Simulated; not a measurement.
# NiI2, a composed functional: a self-consistent calculation at fixed positions

Program: an electronic-structure code (development build), plane waves with its own PAW datasets. The cell is a slab in vacuum. It was generated, and needn't be a real material.

## Input

Lengths are in Å, energies in eV and positions fractional. Keys for the starting density, mixing and convergence are left out.

```yaml
crystal:
  lattice:
    - [6.814959, 0.0, 0.0]
    - [-0.002524, 3.826686, 0.0]
    - [0.0, 0.0, 18.90073299]
  atoms:
    - { symbol: Ni, position: [0.149555, 0.34824, 0.55028199] }
    - { symbol: I, position: [0.818753, 0.497107, 0.44971801] }
    - { symbol: I, position: [0.308631, 0.900328, 0.49013834] }
kpoints:
  mp_grid: { grid: [3, 5, 1], shift: [0.0, 0.5, 0.0] }
magnetization:
  spin_polarized: false
scf:
  occupations: { method: fermi_dirac }
  lower_state_search: "off"
hamiltonian:
  pseudopotentials: { kind: paw }
  xc: { exchange: pbe, correlation: none }
efield:
  axis: 3
  dipole_correction: true
basis:
  ecutwfc: 420
```

## Result

- Free energy: -20672.7561 eV per cell, -6890.9187 eV per atom (its zero depends on the PAW datasets)
- Energy extrapolated to zero smearing: -20672.6604 eV per cell
- Valence electrons: 52
- k-points at the start of the run: 8
- Spin: not polarised

Electrons near each atom are the smooth valence density's integral over a sphere (radii in Å: Ni 1.38, I 1.40). The spheres may overlap, only waves up to 11 Å⁻¹ are summed, and the values aren't ionic charges.

| Atom | Electrons |
|---|---|
| Ni 1 | 17.29 |
| I 2 | 14.93 |
| I 3 | 15.08 |

Long-wave Fourier components of the smooth valence density, as its integral over the cell times exp(-iG·r), in electrons:

| h k l | d, Å | Re | Im |
|---|---|---|---|
| 0 0 1 | 18.901 | -49.6 | -0.74 |
| 0 0 2 | 9.450 | 42.7 | 1.18 |
| 1 0 0 | 6.815 | 10.8 | -13.8 |
| 1 0 1 | 6.411 | -2.41 | 15.1 |
| 1 0 -1 | 6.411 | -17.5 | 12.3 |
| 0 0 3 | 6.300 | -32.9 | -1.21 |
| 1 0 2 | 5.528 | -6.27 | -15.9 |
| 1 0 -2 | 5.528 | 21.3 | -10.6 |
| 0 0 4 | 4.725 | 21.9 | 0.91 |
| 1 0 3 | 4.626 | 13.8 | 16.3 |
| 1 0 -3 | 4.626 | -21.8 | 8.76 |
| 1 0 4 | 3.883 | -19.2 | -15.8 |
| 1 0 -4 | 3.883 | 19.3 | -6.73 |
| 0 1 0 | 3.827 | -10.9 | -5.33 |

This state isn't known to be the ground state.
